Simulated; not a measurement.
# K6B2P4, r2SCAN: a self-consistent calculation at fixed positions

Program: an electronic-structure code (development build), plane waves with its own PAW datasets. The cell is disordered. It was generated, and needn't be a real material.

## Input

Lengths are in Å, energies in eV and positions fractional. Keys for the starting density, mixing and convergence are left out.

```yaml
crystal:
  lattice:
    - [7.731742, -0.483193, -0.197152]
    - [-0.231857, 7.28124, 0.217362]
    - [-0.237188, -0.056575, 6.638602]
  atoms:
    - { symbol: K, position: [0.560426, 0.950694, 0.238922] }
    - { symbol: K, position: [0.81698, 0.70581, 0.752736] }
    - { symbol: K, position: [0.100154, 0.759482, 0.220361] }
    - { symbol: K, position: [0.134652, 0.389591, 0.606633] }
    - { symbol: B, position: [0.912305, 0.349444, 0.994656] }
    - { symbol: B, position: [0.746864, 0.618882, 0.321724] }
    - { symbol: K, position: [0.418035, 0.419293, 0.172523] }
    - { symbol: K, position: [0.367055, 0.843015, 0.72838] }
    - { symbol: P, position: [0.734364, 0.104096, 0.841872] }
    - { symbol: P, position: [0.171125, 0.113528, 0.963313] }
    - { symbol: P, position: [0.918431, 0.033928, 0.464488] }
    - { symbol: P, position: [0.535958, 0.386868, 0.638455] }
kpoints:
  mp_grid: { grid: [3, 3, 3], shift: [0.0, 0.0, 0.5] }
magnetization:
  spin_polarized: false
scf:
  occupations: { method: fermi_dirac }
  lower_state_search: "off"
hamiltonian:
  pseudopotentials: { kind: paw }
  xc: r2scan
basis:
  ecutwfc: 500
```

## Result

- Free energy: -12595.2346 eV per cell, -1049.6029 eV per atom (its zero depends on the PAW datasets)
- Energy extrapolated to zero smearing: -12595.1279 eV per cell
- Valence electrons: 80
- k-points at the start of the run: 14
- Spin: not polarised

Electrons near each atom are the smooth valence density's integral over a sphere (radii in Å: K 1.40, B 1.15, P 1.39). The spheres may overlap, only waves up to 11 Å⁻¹ are summed, and the values aren't ionic charges.

| Atom | Electrons |
|---|---|
| K 1 | 7.86 |
| K 2 | 7.89 |
| K 3 | 7.88 |
| K 4 | 7.87 |
| B 5 | 2.03 |
| B 6 | 2.03 |
| K 7 | 7.86 |
| K 8 | 7.84 |
| P 9 | 4.04 |
| P 10 | 4.10 |
| P 11 | 4.01 |
| P 12 | 4.05 |

Long-wave Fourier components of the smooth valence density, as the integral over the cell of the density times exp(-iG·r), in electrons:

| h k l | d, Å | Re | Im |
|---|---|---|---|
| 1 0 0 | 7.701 | -1.19 | -2.40 |
| 0 1 0 | 7.254 | 1.40 | 5.70 |
| 0 0 1 | 6.630 | -0.40 | 2.56 |
| 1 -1 0 | 5.546 | 2.10 | 1.95 |
| 1 0 -1 | 5.177 | 0.33 | -4.78 |
| 1 1 0 | 5.050 | -5.10 | 5.31 |
| 0 1 1 | 4.935 | 4.85 | -2.48 |
| 1 0 1 | 4.885 | -5.27 | 3.43 |
| 0 1 -1 | 4.854 | 1.62 | 0.66 |
| 1 -1 -1 | 4.374 | 1.36 | -4.73 |
| 1 -1 1 | 4.143 | -3.57 | -4.95 |
| 1 1 -1 | 4.070 | -8.61 | 4.42 |
| 1 1 1 | 3.966 | 13.3 | -6.31 |
| 2 0 0 | 3.851 | 2.80 | -0.50 |

This state isn't known to be the ground state.
